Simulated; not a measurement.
# Mn2Cr4S8, PBE: a self-consistent calculation at fixed positions

Program: an electronic-structure code (development build), plane waves with its own PAW datasets. The cell is a slab in vacuum. It was generated, and needn't be a real material.

## Input

Lengths are in Å, energies in eV and positions fractional. Keys for the starting density, mixing and convergence are left out.

```yaml
crystal:
  lattice:
    - [10.211338, 0.0, 0.0]
    - [0.120279, 7.164019, 0.0]
    - [0.0, 0.0, 19.15141555]
  atoms:
    - { symbol: Mn, position: [0.103328, 0.097648, 0.44652983] }
    - { symbol: Mn, position: [0.352068, 0.61203, 0.44600023] }
    - { symbol: Cr, position: [0.735045, 0.378252, 0.4592067] }
    - { symbol: Cr, position: [0.487286, 0.107122, 0.53846667] }
    - { symbol: Cr, position: [0.991494, 0.629043, 0.54877462] }
    - { symbol: Cr, position: [0.735171, 0.858947, 0.45146862] }
    - { symbol: S, position: [0.50011, 0.873473, 0.45274827] }
    - { symbol: S, position: [0.741703, 0.621812, 0.53293564] }
    - { symbol: S, position: [0.716261, 0.112069, 0.53635806] }
    - { symbol: S, position: [0.965327, 0.375491, 0.45065105] }
    - { symbol: S, position: [0.216492, 0.593744, 0.55616858] }
    - { symbol: S, position: [0.971597, 0.851076, 0.45283288] }
    - { symbol: S, position: [0.504568, 0.361344, 0.44383142] }
    - { symbol: S, position: [0.240595, 0.110864, 0.54883237] }
kpoints:
  mp_grid: { grid: [2, 3, 1], shift: [0.0, 0.0, 0.0] }
magnetization:
  spin_polarized: false
scf:
  occupations: { method: fermi_dirac }
  lower_state_search: "off"
hamiltonian:
  pseudopotentials: { kind: paw }
  xc: pbe
efield:
  axis: 3
  dipole_correction: true
basis:
  ecutwfc: 420
```

## Result

- Free energy: -28515.7149 eV per cell, -2036.8368 eV per atom (its zero depends on the PAW datasets)
- Energy extrapolated to zero smearing: -28515.0538 eV per cell
- Valence electrons: 134
- k-points at the start of the run: 4
- Spin: not polarised

Electrons near each atom are the smooth valence density's integral over a sphere (radii in Å: Mn 1.40, Cr 1.40, S 1.32). The spheres may overlap, only waves up to 11 Å⁻¹ are summed, and the values aren't ionic charges.

| Atom | Electrons |
|---|---|
| Mn 1 | 14.20 |
| Mn 2 | 14.04 |
| Cr 3 | 13.30 |
| Cr 4 | 13.06 |
| Cr 5 | 12.99 |
| Cr 6 | 13.20 |
| S 7 | 5.28 |
| S 8 | 5.34 |
| S 9 | 5.29 |
| S 10 | 5.22 |
| S 11 | 5.13 |
| S 12 | 5.32 |
| S 13 | 5.25 |
| S 14 | 5.09 |

Long-wave Fourier components of the smooth valence density, as the integral over the cell of the density times exp(-iG·r), in electrons:

| h k l | d, Å | Re | Im |
|---|---|---|---|
| 0 0 1 | 19.151 | -126 | -10.9 |
| 1 0 0 | 10.210 | 0.18 | 8.31 |
| 0 0 2 | 9.576 | 104 | 19.7 |
| 1 0 1 | 9.010 | 2.69 | -7.44 |
| 1 0 -1 | 9.010 | -2.58 | -9.60 |
| 0 1 0 | 7.164 | 0.36 | 3.31 |
| 1 0 2 | 6.984 | -5.47 | 7.19 |
| 1 0 -2 | 6.984 | 4.08 | 10.8 |
| 0 1 1 | 6.710 | -0.49 | -3.31 |
| 0 1 -1 | 6.710 | -0.57 | -2.55 |
| 0 0 3 | 6.384 | -73.7 | -25.1 |
| 1 1 0 | 5.911 | -5.50 | 5.91 |
| 1 -1 0 | 5.819 | -4.64 | -7.39 |
| 0 1 2 | 5.736 | 0.81 | 2.47 |

This state isn't known to be the ground state. Spin polarisation was switched off, and a magnetic state may lie much lower.
